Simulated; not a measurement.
# B8Lu4, r2SCAN: a self-consistent calculation at fixed positions

Program: an electronic-structure code (development build), plane waves with its own PAW datasets. The cell is disordered. It was generated, and needn't be a real material.

## Input

Lengths are in Å, energies in eV and positions fractional. Keys for the starting density, mixing and convergence are left out.

```yaml
crystal:
  lattice:
    - [4.902044, -0.113981, 0.432479]
    - [-0.521193, 5.632138, 0.165886]
    - [0.237861, 0.912036, 5.269713]
  atoms:
    - { symbol: B, position: [0.556969, 0.237995, 0.139967] }
    - { symbol: B, position: [0.520243, 0.653933, 0.908278] }
    - { symbol: B, position: [0.773124, 0.760644, 0.631616] }
    - { symbol: B, position: [0.848592, 0.223136, 0.922424] }
    - { symbol: B, position: [0.035572, 0.673005, 0.432182] }
    - { symbol: B, position: [0.100219, 0.055717, 0.051914] }
    - { symbol: B, position: [0.738543, 0.933432, 0.870389] }
    - { symbol: B, position: [0.256681, 0.35426, 0.224625] }
    - { symbol: Lu, position: [0.507997, 0.810227, 0.291124] }
    - { symbol: Lu, position: [0.319515, 0.363233, 0.694899] }
    - { symbol: Lu, position: [0.826815, 0.200761, 0.474517] }
    - { symbol: Lu, position: [0.966602, 0.608668, 0.020357] }
kpoints:
  mp_grid: { grid: [4, 4, 4], shift: [0.5, 0.0, 0.5] }
magnetization:
  spin_polarized: false
scf:
  occupations: { method: fermi_dirac, width: 0.0141 }
  lower_state_search: "off"
hamiltonian:
  pseudopotentials: { kind: paw }
  xc: r2scan
basis:
  ecutwfc: 500
```

## Result

- Free energy: -60221.7669 eV per cell, -5018.4806 eV per atom (its zero depends on the PAW datasets)
- Energy extrapolated to zero smearing: -60221.7658 eV per cell
- Valence electrons: 124
- k-points at the start of the run: 32
- Spin: not polarised

Electrons near each atom are the smooth valence density's integral over a sphere (radii in Å: B 1.15, Lu 1.40). The spheres may overlap, only waves up to 11 Å⁻¹ are summed, and the values aren't ionic charges.

| Atom | Electrons |
|---|---|
| B 1 | 3.09 |
| B 2 | 3.10 |
| B 3 | 3.31 |
| B 4 | 3.34 |
| B 5 | 2.84 |
| B 6 | 2.72 |
| B 7 | 3.37 |
| B 8 | 2.93 |
| Lu 9 | 23.40 |
| Lu 10 | 23.27 |
| Lu 11 | 23.45 |
| Lu 12 | 23.49 |

Long-wave Fourier components of the smooth valence density, as the integral over the cell of the density times exp(-iG·r), in electrons:

| h k l | d, Å | Re | Im |
|---|---|---|---|
| 0 1 0 | 5.496 | -15.3 | -3.16 |
| 0 0 1 | 5.190 | -6.74 | -6.81 |
| 1 0 0 | 4.834 | 1.61 | 8.42 |
| 0 1 1 | 4.249 | 10.4 | 10.2 |
| 1 -1 0 | 3.913 | -9.89 | 24.6 |
| 1 0 1 | 3.841 | 30.7 | 0.77 |
| 0 1 -1 | 3.429 | -39.5 | 40.7 |
| 1 1 0 | 3.400 | -14.1 | 7.78 |
| 1 0 -1 | 3.296 | -0.20 | -12.5 |
| 1 1 1 | 3.217 | -53.5 | 6.85 |
| 1 -1 -1 | 3.166 | -10.9 | -55.3 |
| 1 -1 1 | 3.084 | 7.07 | -3.49 |
| 0 2 0 | 2.748 | -27.7 | 0.71 |
| 0 2 1 | 2.674 | 13.1 | -4.08 |

This state isn't known to be the ground state.
